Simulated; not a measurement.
# Se2O6Pb2, r2SCAN0: a self-consistent calculation at fixed positions

Program: an electronic-structure code (development build), plane waves with its own PAW datasets. The cell matches entry 1526029 of the Crystallography Open Database, at 0.975 times its volume per atom.

## Input

Lengths are in Å, energies in eV and positions fractional. Keys for the starting density, mixing and convergence are left out.

```yaml
crystal:
  lattice:
    - [5.116489, 0.0, 4.121536]
    - [0.0, 5.433654, 0.0]
    - [-1.735071, 0.0, 4.121536]
  atoms:
    - { symbol: Se, position: [0.3381, 0.75, 0.5866] }
    - { symbol: Se, position: [0.6619, 0.25, 0.4134] }
    - { symbol: O, position: [0.8283, 0.0297, 0.3036] }
    - { symbol: O, position: [0.1717, 0.5297, 0.6964] }
    - { symbol: O, position: [0.1717, 0.9703, 0.6964] }
    - { symbol: O, position: [0.8283, 0.4703, 0.3036] }
    - { symbol: Pb, position: [0.1979, 0.25, 0.1402] }
    - { symbol: Pb, position: [0.8021, 0.75, 0.8598] }
    - { symbol: O, position: [0.6221, 0.25, 0.8169] }
    - { symbol: O, position: [0.3779, 0.75, 0.1831] }
kpoints:
  mp_grid: { grid: [2, 2, 3], shift: [0, 0, 0] }
magnetization:
  spin_polarized: false
scf:
  occupations: { method: fermi_dirac }
hamiltonian:
  pseudopotentials: { kind: paw }
  xc: r2scan0
basis:
  ecutwfc: 500
```

## Result

The hybrid ran on the mesh above. Its free energy and density were then corrected to a 3×4×4 mesh, by adding the change that an r2SCAN run showed between the two meshes.

- Free energy: -38194.5214 eV per cell, -3819.4521 eV per atom (its zero depends on the PAW datasets)
- Valence electrons: 96
- k-points at the start of the run: 8
- Spin: not polarised

Electrons near each atom are the smooth valence density's integral over a sphere (radii in Å: Se 1.40, O 0.95, Pb 1.40). The spheres may overlap, only waves up to 11 Å⁻¹ are summed, and the values aren't ionic charges.

| Atom | Electrons |
|---|---|
| Se 1 | 17.45 |
| Se 2 | 17.45 |
| O 3 | 5.93 |
| O 4 | 5.93 |
| O 5 | 5.93 |
| O 6 | 5.93 |
| Pb 7 | 11.71 |
| Pb 8 | 11.71 |
| O 9 | 5.73 |
| O 10 | 5.73 |

Long-wave Fourier components of the smooth valence density, as its integral over the cell times exp(-iG·r), in electrons:

| h k l | d, Å | Re | Im |
|---|---|---|---|
| 1 0 0 | 6.315 | -4.97 | 0.00 |
| 0 0 1 | 4.298 | -11.8 | 0.00 |
| 1 0 1 | 4.122 | 16.4 | 0.00 |
| 1 1 0 | 4.119 | 13.6 | 0.00 |
| 1 -1 0 | 4.119 | -13.6 | 0.00 |
| 0 1 1 | 3.371 | -19.1 | 0.00 |
| 0 1 -1 | 3.371 | 19.1 | 0.00 |
| 1 1 1 | 3.284 | -29.9 | 0.00 |
| 1 -1 1 | 3.284 | 29.9 | 0.00 |
| 1 0 -1 | 3.170 | -0.38 | 0.00 |
| 2 0 0 | 3.157 | -31.9 | 0.00 |
| 2 0 1 | 2.965 | 9.45 | 0.00 |
| 1 1 -1 | 2.738 | -16.3 | 0.00 |
| 1 -1 -1 | 2.738 | 16.3 | 0.00 |

This state isn't known to be the ground state.
